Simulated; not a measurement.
# Cl4, r2SCAN: a self-consistent calculation at fixed positions

Program: an electronic-structure code (development build), plane waves with its own PAW datasets. The cell is a known structure type with other elements put in, at an estimated volume, with no exact symmetry. It was generated, and needn't be a real material.

## Input

Lengths are in Å, energies in eV and positions fractional. Keys for the starting density, mixing and convergence are left out.

```yaml
crystal:
  lattice:
    - [3.2378391, 2.25944008, 0.03910841]
    - [3.20003315, -2.20417947, 0.03127032]
    - [-0.09205375, -0.01498443, -8.48878206]
  atoms:
    - { symbol: Cl, position: [0.100157, 0.897582, 0.874903] }
    - { symbol: Cl, position: [0.364313, 0.610456, 0.40384] }
    - { symbol: Cl, position: [0.862767, 0.211523, 0.099443] }
    - { symbol: Cl, position: [0.677806, 0.351926, 0.598674] }
kpoints:
  mp_grid: { grid: [5, 5, 2], shift: [0.5, 0.0, 0.0] }
magnetization:
  spin_polarized: false
scf:
  occupations: { method: gaussian, width: 0.046 }
  lower_state_search: "off"
hamiltonian:
  pseudopotentials: { kind: paw }
  xc: r2scan
basis:
  ecutwfc: 500
```

## Result

- Free energy: -4333.9364 eV per cell, -1083.4841 eV per atom (its zero depends on the PAW datasets)
- Energy extrapolated to zero smearing: -4333.9364 eV per cell
- Valence electrons: 28
- k-points at the start of the run: 26
- Spin: not polarised

Electrons near each atom are the smooth valence density's integral over a sphere (radii in Å: Cl 1.28). The spheres may overlap, only waves up to 11 Å⁻¹ are summed, and the values aren't ionic charges.

| Atom | Electrons |
|---|---|
| Cl 1 | 5.97 |
| Cl 2 | 6.10 |
| Cl 3 | 5.96 |
| Cl 4 | 6.09 |

Long-wave Fourier components of the smooth valence density, as its integral over the cell times exp(-iG·r), in electrons:

| h k l | d, Å | Re | Im |
|---|---|---|---|
| 0 0 1 | 8.487 | -0.73 | 0.86 |
| 0 0 2 | 4.244 | 4.91 | 0.20 |
| 1 0 0 | 3.697 | 1.48 | 1.37 |
| 0 1 0 | 3.639 | -1.36 | -2.28 |
| 1 0 -1 | 3.409 | 8.24 | -0.86 |
| 1 0 1 | 3.371 | 7.33 | 1.54 |
| 0 1 -1 | 3.356 | 7.89 | -2.87 |
| 0 1 1 | 3.333 | 6.52 | 1.05 |
| 1 1 0 | 3.218 | 14.0 | -1.68 |
| 1 1 -1 | 3.031 | -0.38 | -1.76 |
| 1 1 1 | 2.987 | -0.85 | -0.46 |
| 0 0 3 | 2.829 | -1.58 | -0.85 |
| 1 0 -2 | 2.809 | -9.26 | 0.84 |
| 0 1 -2 | 2.776 | 7.43 | -2.18 |

This state isn't known to be the ground state.
